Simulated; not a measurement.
# Ta, PBE: a self-consistent calculation at fixed positions

Program: an electronic-structure code (development build), plane waves with its own PAW datasets. The system is an isolated atom, molecule or cluster in a periodic box.

## Input

Lengths are in Å, energies in eV and positions fractional. Keys for the starting density, mixing and convergence are left out.

```yaml
crystal:
  lattice:
    - [8.870784, 0.0, 0.0]
    - [0.0, 8.669302, 0.0]
    - [0.0, 0.0, 8.65055]
  atoms:
    - { symbol: Ta, position: [0.5, 0.5, 0.5], spin: 3.0 }
kpoints:
  mp_grid: { grid: [1, 1, 1], shift: [0.0, 0.0, 0.0] }
magnetization:
  spin_polarized: true
scf:
  occupations: { method: fermi_dirac }
hamiltonian:
  pseudopotentials: { kind: paw }
  xc: pbe
basis:
  ecutwfc: 420
```

## Result

- Free energy: -9924.1829 eV per cell, -9924.1829 eV per atom (its zero depends on the PAW datasets)
- Energy extrapolated to zero smearing: -9924.1236 eV per cell
- Valence electrons: 13
- k-points at the start of the run: 1 (the crystal's symmetry wasn't imposed)
- Spin: collinear
- Total spin moment of the cell: about 3.0 μB

Electrons near each atom are the smooth valence density's integral over a sphere (radii in Å: Ta 1.40). The spheres may overlap, only waves up to 11 Å⁻¹ are summed, and the values aren't ionic charges. The spin moments are the program's own, from other spheres that don't overlap.

| Atom | Electrons | Spin moment, μB |
|---|---|---|
| Ta 1 | 10.72 | 3.01 |

Long-wave Fourier components of the smooth valence density, as its integral over the cell times exp(-iG·r), in electrons:

| h k l | d, Å | Re | Im |
|---|---|---|---|
| 1 0 0 | 8.871 | -11.8 | 0.00 |
| 0 1 0 | 8.669 | -11.7 | 0.00 |
| 0 0 1 | 8.651 | -11.7 | 0.00 |
| 1 1 0 | 6.200 | 10.7 | 0.00 |
| 1 -1 0 | 6.200 | 10.7 | 0.00 |
| 1 0 1 | 6.193 | 10.7 | 0.00 |
| 1 0 -1 | 6.193 | 10.7 | 0.00 |
| 0 1 1 | 6.123 | 10.6 | 0.00 |
| 0 1 -1 | 6.123 | 10.6 | 0.00 |
| 1 1 1 | 5.039 | -9.74 | 0.00 |
| 1 1 -1 | 5.039 | -9.76 | 0.00 |
| 1 -1 1 | 5.039 | -9.76 | 0.00 |
| 1 -1 -1 | 5.039 | -9.74 | 0.00 |
| 2 0 0 | 4.435 | 9.10 | 0.00 |

This state isn't known to be the ground state.
